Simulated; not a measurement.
# Ba2Au4S4, r2SCAN: a self-consistent calculation at fixed positions

Program: an electronic-structure code (development build), plane waves with its own PAW datasets. The cell is strained, with displaced atoms. It was generated, and needn't be a real material.

## Input

Lengths are in Å, energies in eV and positions fractional. Keys for the starting density, mixing and convergence are left out.

```yaml
crystal:
  lattice:
    - [0.073727, 6.582169, -0.13683]
    - [6.381508, 0.073727, 0.147031]
    - [3.080497, 3.464861, -6.575317]
  atoms:
    - { symbol: Ba, position: [0.377868, 0.642482, 0.749846] }
    - { symbol: Ba, position: [0.631311, 0.378136, 0.244023] }
    - { symbol: Au, position: [0.003651, 0.494629, 0.514353] }
    - { symbol: Au, position: [0.469254, 0.990561, 0.017561] }
    - { symbol: Au, position: [0.991242, 0.002562, 0.509176] }
    - { symbol: Au, position: [0.989642, 0.008324, 0.016531] }
    - { symbol: S, position: [0.123892, 0.401745, 0.235746] }
    - { symbol: S, position: [0.394448, 0.134475, 0.731103] }
    - { symbol: S, position: [0.861581, 0.624234, 0.763274] }
    - { symbol: S, position: [0.634691, 0.865708, 0.25904] }
kpoints:
  mp_grid: { grid: [3, 3, 3], shift: [0.5, 0.0, 0.5] }
magnetization:
  spin_polarized: false
scf:
  occupations: { method: gaussian, width: 0.2444 }
  lower_state_search: "off"
hamiltonian:
  pseudopotentials: { kind: paw }
  xc: r2scan
basis:
  ecutwfc: 500
```

## Result

- Free energy: -68216.4443 eV per cell, -6821.6444 eV per atom (its zero depends on the PAW datasets)
- Energy extrapolated to zero smearing: -68216.4443 eV per cell
- Valence electrons: 120
- k-points at the start of the run: 14
- Spin: not polarised

Electrons near each atom are the smooth valence density's integral over a sphere (radii in Å: Ba 1.40, Au 1.40, S 1.32). The spheres may overlap, only waves up to 11 Å⁻¹ are summed, and the values aren't ionic charges.

| Atom | Electrons |
|---|---|
| Ba 1 | 7.32 |
| Ba 2 | 7.32 |
| Au 3 | 17.99 |
| Au 4 | 17.77 |
| Au 5 | 17.80 |
| Au 6 | 17.95 |
| S 7 | 5.40 |
| S 8 | 5.37 |
| S 9 | 5.52 |
| S 10 | 5.54 |

Long-wave Fourier components of the smooth valence density, as its integral over the cell times exp(-iG·r), in electrons:

| h k l | d, Å | Re | Im |
|---|---|---|---|
| 0 0 1 | 6.571 | 0.17 | -1.14 |
| 1 0 1 | 5.984 | -22.5 | -0.99 |
| 0 1 0 | 5.843 | 22.6 | 0.51 |
| 1 0 0 | 5.784 | 23.0 | -0.33 |
| 0 1 1 | 5.635 | 22.1 | -1.87 |
| 1 1 1 | 4.634 | 0.97 | -4.54 |
| 1 -1 0 | 4.523 | -0.80 | 1.60 |
| 1 -1 1 | 3.838 | 4.49 | -2.39 |
| 1 1 0 | 3.793 | -4.27 | -2.87 |
| 1 1 2 | 3.780 | 4.65 | -1.72 |
| 1 0 2 | 3.719 | 32.3 | -5.51 |
| 0 1 -1 | 3.691 | 32.0 | 3.37 |
| 1 -1 -1 | 3.623 | -4.28 | -1.41 |
| 1 0 -1 | 3.577 | -31.5 | -3.05 |

This state isn't known to be the ground state.
